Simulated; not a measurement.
# Pd2Re, PBE: a self-consistent calculation at fixed positions

Program: an electronic-structure code (development build), plane waves with its own PAW datasets. The cell is a known structure type with other elements put in, at an estimated volume. It was generated, and needn't be a real material.

## Input

Lengths are in Å, energies in eV and positions fractional. Keys for the starting density, mixing and convergence are left out.

```yaml
crystal:
  lattice:
    - [0.0, 3.85699479, 0.0]
    - [3.85699479, 0.0, 0.0]
    - [1.92849689, 1.92849689, -4.4903716]
  atoms:
    - { symbol: Pd, position: [0.75, 0.25, 0.5], spin: 1, spin_axis: [1.0, 0.0, 0.0] }
    - { symbol: Pd, position: [0.25, 0.75, 0.5], spin: 1, spin_axis: [1.0, 0.0, 0.0] }
    - { symbol: Re, position: [0.0, 0.0, 0.0], spin: 2, spin_axis: [1.0, 0.0, 0.0] }
kpoints:
  mp_grid: { grid: [5, 5, 4], shift: [0.0, 0.0, 0.5] }
magnetization:
  noncollinear: true
  spin_orbit: false
  spin_spiral: { q: [0.382, -0.058, -0.306] }
scf:
  occupations: { method: fermi_dirac }
hamiltonian:
  pseudopotentials: { kind: paw }
  xc: pbe
basis:
  ecutwfc: 420
```

## Result

- Free energy: -24809.8264 eV per cell, -8269.9421 eV per atom (its zero depends on the PAW datasets)
- Energy extrapolated to zero smearing: -24809.7751 eV per cell
- Valence electrons: 51
- k-points at the start of the run: 50
- Spin: spinor wavefunctions

Electrons near each atom are the smooth valence density's integral over a sphere (radii in Å: Pd 1.40, Re 1.40). The spheres may overlap, only waves up to 11 Å⁻¹ are summed, and the values aren't ionic charges. The spin moments are the program's own, under a smooth weight round each atom that overlaps its neighbours', so an atom can show some of a neighbour's spin and they needn't add up to the total. Each is in the spiral's frame at its atom.

| Atom | Electrons | Spin moment (x, y, z), μB |
|---|---|---|
| Pd 1 | 17.15 | 0.01, 0.03, 0.00 |
| Pd 2 | 17.15 | 0.01, -0.03, 0.00 |
| Re 3 | 12.97 | 1.85, 0.00, 0.00 |

Long-wave Fourier components of the smooth valence density, as its integral over the cell times exp(-iG·r), in electrons:

| h k l | d, Å | Re | Im |
|---|---|---|---|
| 0 0 1 | 4.490 | -18.1 | 0.00 |
| 0 1 0 | 3.544 | 9.41 | 0.00 |
| 0 1 1 | 3.544 | 9.41 | 0.00 |
| 1 0 0 | 3.544 | 9.43 | 0.00 |
| 1 0 1 | 3.544 | 9.43 | 0.00 |
| 1 1 1 | 2.727 | -14.0 | 0.00 |
| 1 -1 0 | 2.727 | -14.0 | 0.00 |
| 0 1 -1 | 2.365 | 5.95 | 0.00 |
| 1 0 -1 | 2.365 | 5.97 | 0.00 |
| 0 1 2 | 2.365 | 5.95 | 0.00 |
| 1 0 2 | 2.365 | 5.97 | 0.00 |
| 1 1 0 | 2.331 | 24.0 | 0.00 |
| 1 1 2 | 2.331 | 24.0 | 0.00 |
| 1 -1 1 | 2.331 | 24.0 | 0.00 |

This state isn't known to be the ground state.
